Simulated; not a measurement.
# In2Cs2Br4Ge, a composed functional: a self-consistent calculation at fixed positions

Program: an electronic-structure code (development build), plane waves with its own PAW datasets. The cell is a crystal's, with a point defect. It was generated, and needn't be a real material.

## Input

Lengths are in Å, energies in eV and positions fractional. Keys for the starting density, mixing and convergence are left out.

```yaml
crystal:
  lattice:
    - [4.150399, -1.08711, -5.323935]
    - [1.843341, 5.097734, -0.340378]
    - [5.425904, -4.109524, 4.966321]
  atoms:
    - { symbol: In, position: [0.006713, 0.018778, 0.499211] }
    - { symbol: In, position: [0.498966, 0.510973, 0.996026] }
    - { symbol: Cs, position: [0.002147, 0.013464, 0.024176] }
    - { symbol: Cs, position: [0.491236, 0.47851, 0.493633] }
    - { symbol: Br, position: [0.012718, 0.588938, 0.287415] }
    - { symbol: Br, position: [0.485393, 0.075013, 0.794277] }
    - { symbol: Br, position: [0.000697, 0.434907, 0.715978] }
    - { symbol: Br, position: [0.483671, 0.944032, 0.212947] }
    - { symbol: Ge, position: [0.729811, 0.081703, 0.682607] }
kpoints:
  mp_grid: { grid: [3, 4, 3], shift: [0.5, 0.0, 0.0] }
magnetization:
  spin_polarized: false
scf:
  occupations: { method: cold, width: 0.2737 }
  lower_state_search: "off"
hamiltonian:
  pseudopotentials: { kind: paw }
  xc: { exchange: { pbe: 0.17, rpw86: 0.83 }, correlation: pbe }
basis:
  ecutwfc: 420
```

## Result

- Free energy: -38275.8810 eV per cell, -4252.8757 eV per atom (its zero depends on the PAW datasets)
- Energy extrapolated to zero smearing: -38275.8821 eV per cell
- Valence electrons: 86
- k-points at the start of the run: 19
- Spin: not polarised

Electrons near each atom are the smooth valence density's integral over a sphere (radii in Å: In 1.40, Cs 1.40, Br 1.40, Ge 1.40). The spheres may overlap, only waves up to 11 Å⁻¹ are summed, and the values aren't ionic charges.

| Atom | Electrons |
|---|---|
| In 1 | 11.67 |
| In 2 | 11.50 |
| Cs 3 | 6.69 |
| Cs 4 | 6.70 |
| Br 5 | 6.14 |
| Br 6 | 6.68 |
| Br 7 | 6.15 |
| Br 8 | 6.15 |
| Ge 9 | 13.70 |

Long-wave Fourier components of the smooth valence density, as its integral over the cell times exp(-iG·r), in electrons:

| h k l | d, Å | Re | Im |
|---|---|---|---|
| 0 0 1 | 8.091 | -5.21 | 10.6 |
| 1 0 0 | 6.794 | -1.33 | 10.0 |
| 1 0 1 | 5.310 | -25.0 | -6.61 |
| 0 1 0 | 5.187 | 10.8 | -7.53 |
| 1 0 -1 | 5.102 | -2.01 | -2.34 |
| 0 1 -1 | 5.053 | -22.9 | -3.52 |
| 1 1 0 | 4.367 | 17.3 | 9.55 |
| 1 1 -1 | 4.229 | 6.74 | -7.86 |
| 0 0 2 | 4.046 | 5.05 | -8.36 |
| 1 -1 0 | 3.916 | 5.56 | 8.79 |
| 0 1 1 | 3.901 | 2.05 | 11.1 |
| 1 -1 1 | 3.900 | -5.97 | -9.32 |
| 0 1 -2 | 3.735 | -2.31 | 10.8 |
| 1 1 1 | 3.546 | -10.2 | -1.80 |

This state isn't known to be the ground state.
